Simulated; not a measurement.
# Ti3Ta, PBEsol with spin-orbit coupling: a self-consistent calculation at fixed positions

Program: an electronic-structure code (development build), plane waves with its own PAW datasets. The cell is a known structure type with other elements put in, at an estimated volume. It was generated, and needn't be a real material.

## Input

Lengths are in Å, energies in eV and positions fractional. Keys for the starting density, mixing and convergence are left out.

```yaml
crystal:
  lattice:
    - [0.0, 3.660963, 0.0]
    - [3.660963, 0.0, 0.0]
    - [1.830482, 1.830482, -4.317811]
  atoms:
    - { symbol: Ti, position: [0.5, 0.5, 0.0] }
    - { symbol: Ta, position: [0.0, 0.0, 0.0] }
    - { symbol: Ti, position: [0.75, 0.25, 0.5] }
    - { symbol: Ti, position: [0.25, 0.75, 0.5] }
kpoints:
  mp_grid: { grid: [5, 5, 4], shift: [0.0, 0.0, 0.0] }
magnetization:
  noncollinear: true
  spin_orbit: true
scf:
  occupations: { method: fermi_dirac }
hamiltonian:
  pseudopotentials: { kind: paw_fr }
  xc: pbesol
basis:
  ecutwfc: 420
```

## Result

- Free energy: -17249.4976 eV per cell, -4312.3744 eV per atom (its zero depends on the PAW datasets)
- Energy extrapolated to zero smearing: -17249.4021 eV per cell
- Valence electrons: 49
- k-points at the start of the run: 33
- Spin: spinor wavefunctions, with every site's spin moment under 0.01 μB

Electrons near each atom are the smooth valence density's integral over a sphere (radii in Å: Ti 1.40, Ta 1.40). The spheres may overlap, only waves up to 11 Å⁻¹ are summed, and the values aren't ionic charges.

| Atom | Electrons |
|---|---|
| Ti 1 | 11.55 |
| Ta 2 | 11.70 |
| Ti 3 | 11.42 |
| Ti 4 | 11.42 |

Long-wave Fourier components of the smooth valence density, as its integral over the cell times exp(-iG·r), in electrons:

| h k l | d, Å | Re | Im |
|---|---|---|---|
| 0 0 1 | 4.318 | -0.03 | 0.00 |
| 0 1 1 | 3.371 | -0.50 | 0.00 |
| 1 0 1 | 3.371 | -0.50 | 0.00 |
| 0 1 0 | 3.371 | -0.50 | 0.00 |
| 1 0 0 | 3.371 | -0.50 | 0.00 |
| 1 1 1 | 2.589 | -0.98 | 0.00 |
| 1 -1 0 | 2.589 | -0.99 | 0.00 |
| 0 1 2 | 2.263 | -1.24 | 0.00 |
| 1 0 2 | 2.263 | -1.24 | 0.00 |
| 0 1 -1 | 2.263 | -1.24 | 0.00 |
| 1 0 -1 | 2.263 | -1.24 | 0.00 |
| 1 1 2 | 2.220 | 20.6 | 0.00 |
| 1 -1 1 | 2.220 | 20.6 | 0.00 |
| 1 -1 -1 | 2.220 | 20.6 | 0.00 |

This state isn't known to be the ground state.
